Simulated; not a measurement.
# Br4, a composed functional: a self-consistent calculation at fixed positions

Program: an electronic-structure code (development build), plane waves with its own PAW datasets. The cell is a known structure type with other elements put in, at an estimated volume. It was generated, and needn't be a real material.

## Input

Lengths are in Å, energies in eV and positions fractional. Keys for the starting density, mixing and convergence are left out.

```yaml
crystal:
  lattice:
    - [-3.332499, 0.0, 2.392563]
    - [0.0, -8.822577, 0.0]
    - [3.332499, 0.0, 2.392563]
  atoms:
    - { symbol: Br, position: [0.13, 0.9, 0.13] }
    - { symbol: Br, position: [0.63, 0.6, 0.63] }
    - { symbol: Br, position: [0.87, 0.1, 0.87] }
    - { symbol: Br, position: [0.37, 0.4, 0.37] }
kpoints:
  mp_grid: { grid: [3, 1, 3], shift: [0, 0, 0] }
magnetization:
  spin_polarized: false
scf:
  occupations: { method: fermi_dirac, width: 0.0417 }
hamiltonian:
  pseudopotentials: { kind: paw }
  xc: { exchange: pbe, correlation: pbe, exx: { coeff: 0.111 } }
basis:
  ecutwfc: 420
```

## Result

The hybrid ran on the mesh above. Its free energy and density were then corrected to a 5×2×5 mesh, by adding the change that a PBE run showed between the two meshes.

- Free energy: -11135.1161 eV per cell, -2783.7790 eV per atom (its zero depends on the PAW datasets)
- Valence electrons: 28
- k-points at the start of the run: 4
- Spin: not polarised

Electrons near each atom are the smooth valence density's integral over a sphere (radii in Å: Br 1.40). The spheres may overlap, only waves up to 11 Å⁻¹ are summed, and the values aren't ionic charges.

| Atom | Electrons |
|---|---|
| Br 1 | 6.16 |
| Br 2 | 6.16 |
| Br 3 | 6.16 |
| Br 4 | 6.16 |

Long-wave Fourier components of the smooth valence density, as its integral over the cell times exp(-iG·r), in electrons:

| h k l | d, Å | Re | Im |
|---|---|---|---|
| 0 2 0 | 4.411 | 5.72 | 0.00 |
| 0 1 1 | 3.557 | 7.95 | 0.00 |
| 0 1 -1 | 3.557 | 7.95 | 0.00 |
| 1 1 0 | 3.557 | 7.95 | 0.00 |
| 1 -1 0 | 3.557 | 7.95 | 0.00 |
| 1 0 -1 | 3.333 | 12.9 | 0.00 |
| 0 2 1 | 2.916 | 7.36 | 0.00 |
| 0 2 -1 | 2.916 | -7.36 | 0.00 |
| 1 2 0 | 2.916 | 7.36 | 0.00 |
| 1 -2 0 | 2.916 | -7.36 | 0.00 |
| 1 2 -1 | 2.659 | 2.76 | 0.00 |
| 1 -2 -1 | 2.659 | 2.76 | 0.00 |
| 1 0 1 | 2.393 | -0.24 | 0.00 |
| 0 3 1 | 2.345 | -1.74 | 0.00 |

This state isn't known to be the ground state.
